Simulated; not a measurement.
# Cu2Te4Ga2, PBEsol with spin-orbit coupling: a self-consistent calculation at fixed positions

Program: an electronic-structure code (development build), plane waves with its own PAW datasets. The cell is a known structure type with other elements put in, at an estimated volume. It was generated, and needn't be a real material.

## Input

Lengths are in Å, energies in eV and positions fractional. Keys for the starting density, mixing and convergence are left out.

```yaml
crystal:
  lattice:
    - [0.0, 6.168655, 0.0]
    - [6.168655, 0.0, 0.0]
    - [3.084327, 3.084327, -5.85669]
  atoms:
    - { symbol: Cu, position: [0.0, 0.0, 0.0] }
    - { symbol: Cu, position: [0.75, 0.25, 0.5] }
    - { symbol: Te, position: [0.375, 0.385, 0.75] }
    - { symbol: Te, position: [0.615, 0.125, 0.25] }
    - { symbol: Te, position: [0.875, 0.865, 0.75] }
    - { symbol: Te, position: [0.135, 0.625, 0.25] }
    - { symbol: Ga, position: [0.5, 0.5, 0.0] }
    - { symbol: Ga, position: [0.25, 0.75, 0.5] }
kpoints:
  mp_grid: { grid: [4, 4, 3], shift: [0.5, 0.5, 0.0] }
magnetization:
  noncollinear: true
  spin_orbit: true
scf:
  occupations: { method: gaussian, width: 0.0228 }
hamiltonian:
  pseudopotentials: { kind: paw_fr }
  xc: pbesol
basis:
  ecutwfc: 420
```

## Result

- Free energy: -48282.9295 eV per cell, -6035.3662 eV per atom (its zero depends on the PAW datasets)
- Energy extrapolated to zero smearing: -48282.9295 eV per cell
- Valence electrons: 128
- k-points at the start of the run: 16
- Spin: spinor wavefunctions, with every site's spin moment under 0.01 μB

Electrons near each atom are the smooth valence density's integral over a sphere (radii in Å: Cu 1.40, Te 1.40, Ga 1.40). The spheres may overlap, only waves up to 11 Å⁻¹ are summed, and the values aren't ionic charges.

| Atom | Electrons |
|---|---|
| Cu 1 | 18.41 |
| Cu 2 | 18.41 |
| Te 3 | 14.24 |
| Te 4 | 14.24 |
| Te 5 | 14.24 |
| Te 6 | 14.24 |
| Ga 7 | 12.14 |
| Ga 8 | 12.14 |

Long-wave Fourier components of the smooth valence density, as its integral over the cell times exp(-iG·r), in electrons:

| h k l | d, Å | Re | Im |
|---|---|---|---|
| 0 1 0 | 5.458 | 4.87 | -4.87 |
| 0 1 1 | 5.458 | 4.87 | 4.87 |
| 1 0 0 | 5.458 | 4.87 | 4.87 |
| 1 0 1 | 5.458 | 4.87 | -4.87 |
| 1 -1 1 | 3.498 | 50.5 | 42.3 |
| 1 -1 -1 | 3.498 | 50.5 | -42.3 |
| 1 1 0 | 3.498 | 50.5 | 42.3 |
| 1 1 2 | 3.498 | 50.5 | -42.3 |
| 0 1 -1 | 3.299 | 6.62 | 6.62 |
| 1 0 -1 | 3.299 | 6.62 | -6.62 |
| 0 1 2 | 3.299 | 6.62 | -6.62 |
| 1 0 2 | 3.299 | 6.62 | 6.62 |
| 0 2 1 | 3.084 | 9.54 | 0.00 |
| 2 0 1 | 3.084 | 9.54 | 0.00 |

This state isn't known to be the ground state.
